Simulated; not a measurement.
# Li2Mn4O8, PBE +U: a self-consistent calculation at fixed positions

Program: an electronic-structure code (development build), plane waves with its own PAW datasets. The cell is a known structure type with other elements put in, at an estimated volume. It was generated, and needn't be a real material.

## Input

Lengths are in Å, energies in eV and positions fractional. Keys for the starting density, mixing and convergence are left out.

```yaml
crystal:
  lattice:
    - [0.0, 4.17693174, 4.17693174]
    - [4.17693174, 0.0, 4.17693174]
    - [4.17693174, 4.17693174, 0.0]
  atoms:
    - { symbol: Li, position: [0.125, 0.125, 0.125] }
    - { symbol: Li, position: [0.875, 0.875, 0.875] }
    - { symbol: Mn, position: [0.5, 0.5, 0.5] }
    - { symbol: Mn, position: [0.0, 0.5, 0.5] }
    - { symbol: Mn, position: [0.5, 0.5, 0.0] }
    - { symbol: Mn, position: [0.5, 0.0, 0.5] }
    - { symbol: O, position: [0.2632, 0.2632, 0.2632] }
    - { symbol: O, position: [0.2896, 0.7368, 0.7368] }
    - { symbol: O, position: [0.2632, 0.2632, 0.7104] }
    - { symbol: O, position: [0.7368, 0.2896, 0.7368] }
    - { symbol: O, position: [0.7104, 0.2632, 0.2632] }
    - { symbol: O, position: [0.7368, 0.7368, 0.7368] }
    - { symbol: O, position: [0.2632, 0.7104, 0.2632] }
    - { symbol: O, position: [0.7368, 0.7368, 0.2896] }
kpoints:
  mp_grid: { grid: [4, 4, 4], shift: [0.0, 0.0, 0.0] }
magnetization:
  spin_polarized: true
scf:
  occupations: { method: fermi_dirac }
hamiltonian:
  pseudopotentials: { kind: paw }
  xc: pbe
  hubbard:
    projectors: all-electron-ortho-atomic
    sites: [{ species: Mn, l: d, u: 2.22, j: 0.7 }]
basis:
  ecutwfc: 420
```

## Result

- Free energy: -20546.7586 eV per cell, -1467.6256 eV per atom (its zero depends on the PAW datasets)
- Energy extrapolated to zero smearing: -20546.6486 eV per cell
- Valence electrons: 114
- k-points at the start of the run: 36 (the crystal's symmetry wasn't imposed)
- Spin: collinear
- Total spin moment of the cell: about 0.0 μB

Electrons near each atom are the smooth valence density's integral over a sphere (radii in Å: Li 1.40, Mn 1.40, O 0.95). The spheres may overlap, only waves up to 11 Å⁻¹ are summed, and the values aren't ionic charges. The spin moments are the program's own, from other spheres that don't overlap.

| Atom | Electrons | Spin moment, μB |
|---|---|---|
| Li 1 | 3.34 | 0.00 |
| Li 2 | 3.34 | 0.00 |
| Mn 3 | 15.15 | 2.88 |
| Mn 4 | 15.15 | -2.88 |
| Mn 5 | 15.15 | 2.88 |
| Mn 6 | 15.15 | -2.88 |
| O 7 | 5.69 | -0.01 |
| O 8 | 5.69 | 0.01 |
| O 9 | 5.69 | -0.01 |
| O 10 | 5.69 | 0.01 |
| O 11 | 5.69 | 0.01 |
| O 12 | 5.69 | -0.01 |
| O 13 | 5.69 | 0.01 |
| O 14 | 5.69 | -0.01 |

Long-wave Fourier components of the smooth valence density, as its integral over the cell times exp(-iG·r), in electrons:

| h k l | d, Å | Re | Im |
|---|---|---|---|
| 0 0 1 | 4.823 | -27.1 | 0.00 |
| 0 1 0 | 4.823 | -27.1 | 0.00 |
| 1 0 0 | 4.823 | -27.1 | 0.00 |
| 1 1 1 | 4.823 | 27.1 | 0.00 |
| 0 1 -1 | 2.954 | 4.73 | 0.00 |
| 1 0 -1 | 2.954 | 4.73 | 0.00 |
| 1 1 2 | 2.954 | -4.75 | 0.00 |
| 1 2 1 | 2.954 | -4.73 | 0.00 |
| 1 -1 0 | 2.954 | 4.75 | 0.00 |
| 2 1 1 | 2.954 | -4.73 | 0.00 |
| 1 1 -1 | 2.519 | 19.3 | 0.00 |
| 1 2 0 | 2.519 | -19.3 | 0.00 |
| 1 2 2 | 2.519 | -19.3 | 0.00 |
| 2 1 0 | 2.519 | -19.3 | 0.00 |

This state isn't known to be the ground state.
